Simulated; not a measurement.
# PbF6ZnCd, a composed functional: a self-consistent calculation at fixed positions

Program: an electronic-structure code (development build), plane waves with its own PAW datasets. The cell is a crystal's, with a point defect. It was generated, and needn't be a real material.

## Input

Lengths are in Å, energies in eV and positions fractional. Keys for the starting density, mixing and convergence are left out.

```yaml
crystal:
  lattice:
    - [2.734275, 4.737232, 0.214245]
    - [-2.597101, 4.658035, 0.094599]
    - [0.062592, -2.970325, 4.931579]
  atoms:
    - { symbol: Pb, position: [0.483405, 0.516202, 0.50699] }
    - { symbol: F, position: [0.255584, 0.621194, 0.761581] }
    - { symbol: F, position: [0.937271, 0.230473, 0.797404] }
    - { symbol: F, position: [0.630018, 0.909973, 0.753423] }
    - { symbol: F, position: [0.790156, 0.379142, 0.260162] }
    - { symbol: F, position: [0.099774, 0.737142, 0.210015] }
    - { symbol: F, position: [0.391043, 0.091188, 0.240866] }
    - { symbol: Zn, position: [0.98685, 0.989739, 0.004047] }
    - { symbol: Cd, position: [0.160317, 0.10824, 0.555709] }
kpoints:
  mp_grid: { grid: [4, 4, 4], shift: [0.0, 0.0, 0.0] }
magnetization:
  spin_polarized: false
scf:
  occupations: { method: tetrahedron }
  lower_state_search: "off"
hamiltonian:
  pseudopotentials: { kind: paw }
  xc:
    exchange: { pbe: { weight: 1.0, kappa: 0.483, mu: 0.1707 } }
    correlation: lda
basis:
  ecutwfc: 420
```

## Result

- Free energy: -28366.0357 eV per cell, -3151.7817 eV per atom (its zero depends on the PAW datasets)
- Valence electrons: 88
- k-points at the start of the run: 36
- Spin: not polarised

Electrons near each atom are the smooth valence density's integral over a sphere (radii in Å: Pb 1.40, F 0.96, Zn 1.40, Cd 1.40). The spheres may overlap, only waves up to 11 Å⁻¹ are summed, and the values aren't ionic charges.

| Atom | Electrons |
|---|---|
| Pb 1 | 12.19 |
| F 2 | 6.77 |
| F 3 | 6.80 |
| F 4 | 6.74 |
| F 5 | 6.72 |
| F 6 | 6.77 |
| F 7 | 6.68 |
| Zn 8 | 11.77 |
| Cd 9 | 18.97 |

Long-wave Fourier components of the smooth valence density, as its integral over the cell times exp(-iG·r), in electrons:

| h k l | d, Å | Re | Im |
|---|---|---|---|
| 0 0 1 | 5.023 | -12.2 | 5.79 |
| 1 0 0 | 4.566 | 11.5 | -14.9 |
| 1 1 -1 | 4.398 | -0.96 | 15.9 |
| 0 1 0 | 4.374 | 14.1 | -8.43 |
| 1 1 0 | 4.100 | 18.6 | -14.6 |
| 0 1 -1 | 3.922 | 7.81 | 4.24 |
| 1 0 -1 | 3.861 | 10.6 | 11.2 |
| 1 0 1 | 3.041 | 13.5 | 12.6 |
| 0 1 1 | 2.901 | 6.04 | 11.7 |
| 1 1 -2 | 2.849 | 17.0 | -10.0 |
| 2 1 -1 | 2.729 | 7.43 | 14.7 |
| 1 2 -1 | 2.664 | 6.21 | 12.3 |
| 1 -1 0 | 2.663 | 11.0 | -0.16 |
| 1 1 1 | 2.612 | 6.41 | 13.6 |

This state isn't known to be the ground state.
